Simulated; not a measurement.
# Br4Cl4Fe2, PBE: a self-consistent calculation at fixed positions

Program: an electronic-structure code (development build), plane waves with its own PAW datasets. The cell is a known structure type with other elements put in, at an estimated volume. It was generated, and needn't be a real material.

## Input

Lengths are in Å, energies in eV and positions fractional. Keys for the starting density, mixing and convergence are left out.

```yaml
crystal:
  lattice:
    - [-0.80332756, 0.0, 6.63835943]
    - [-0.40166378, -5.89670978, 3.31917971]
    - [6.28566101, 0.0, 3.31917971]
  atoms:
    - { symbol: Br, position: [0.856, 0.0, 0.326] }
    - { symbol: Br, position: [0.144, 0.0, 0.674] }
    - { symbol: Cl, position: [0.431, 0.584, 0.234] }
    - { symbol: Cl, position: [0.985, 0.584, 0.766] }
    - { symbol: Cl, position: [0.569, 0.416, 0.766] }
    - { symbol: Cl, position: [0.015, 0.416, 0.234] }
    - { symbol: Fe, position: [0.13, 0.74, 0.0] }
    - { symbol: Fe, position: [0.87, 0.26, 0.0] }
    - { symbol: Br, position: [0.657, 0.0, 0.146] }
    - { symbol: Br, position: [0.343, 0.0, 0.854] }
kpoints:
  mp_grid: { grid: [3, 3, 3], shift: [0.0, 0.5, 0.0] }
magnetization:
  spin_polarized: true
  magnetic_field: 185.57
scf:
  occupations: { method: fermi_dirac }
hamiltonian:
  pseudopotentials: { kind: paw }
  xc: pbe
basis:
  ecutwfc: 420
```

## Result

- Free energy: -24410.6277 eV per cell, -2441.0628 eV per atom (its zero depends on the PAW datasets)
- Energy extrapolated to zero smearing: -24410.5501 eV per cell
- Valence electrons: 88
- k-points at the start of the run: 10
- Spin: collinear
- Total spin moment of the cell: about 8.3 μB

Electrons near each atom are the smooth valence density's integral over a sphere (radii in Å: Br 1.40, Cl 1.28, Fe 1.40). The spheres may overlap, only waves up to 11 Å⁻¹ are summed, and the values aren't ionic charges. The spin moments are the program's own, from other spheres that don't overlap.

| Atom | Electrons | Spin moment, μB |
|---|---|---|
| Br 1 | 6.24 | 0.05 |
| Br 2 | 6.24 | 0.05 |
| Cl 3 | 6.12 | 0.18 |
| Cl 4 | 6.12 | 0.18 |
| Cl 5 | 6.12 | 0.18 |
| Cl 6 | 6.12 | 0.18 |
| Fe 7 | 14.91 | 3.53 |
| Fe 8 | 14.91 | 3.53 |
| Br 9 | 6.24 | 0.05 |
| Br 10 | 6.24 | 0.05 |

Long-wave Fourier components of the smooth valence density, as its integral over the cell times exp(-iG·r), in electrons:

| h k l | d, Å | Re | Im |
|---|---|---|---|
| 0 0 1 | 6.639 | 33.3 | 0.00 |
| 0 1 0 | 5.897 | -0.83 | 0.00 |
| 1 0 0 | 5.519 | 21.0 | 0.00 |
| 1 1 0 | 5.519 | 21.0 | 0.00 |
| 1 0 1 | 5.111 | 20.7 | 0.00 |
| 1 1 1 | 5.111 | 20.7 | 0.00 |
| 0 1 1 | 4.409 | -1.94 | 0.00 |
| 0 1 -1 | 4.409 | -1.94 | 0.00 |
| 1 0 -1 | 3.707 | 6.93 | 0.00 |
| 1 1 -1 | 3.707 | 6.93 | 0.00 |
| 1 0 2 | 3.350 | 14.5 | 0.00 |
| 1 1 2 | 3.350 | 14.5 | 0.00 |
| 1 2 0 | 3.327 | -19.5 | 0.00 |
| 1 -1 0 | 3.327 | -19.5 | 0.00 |

This state isn't known to be the ground state.
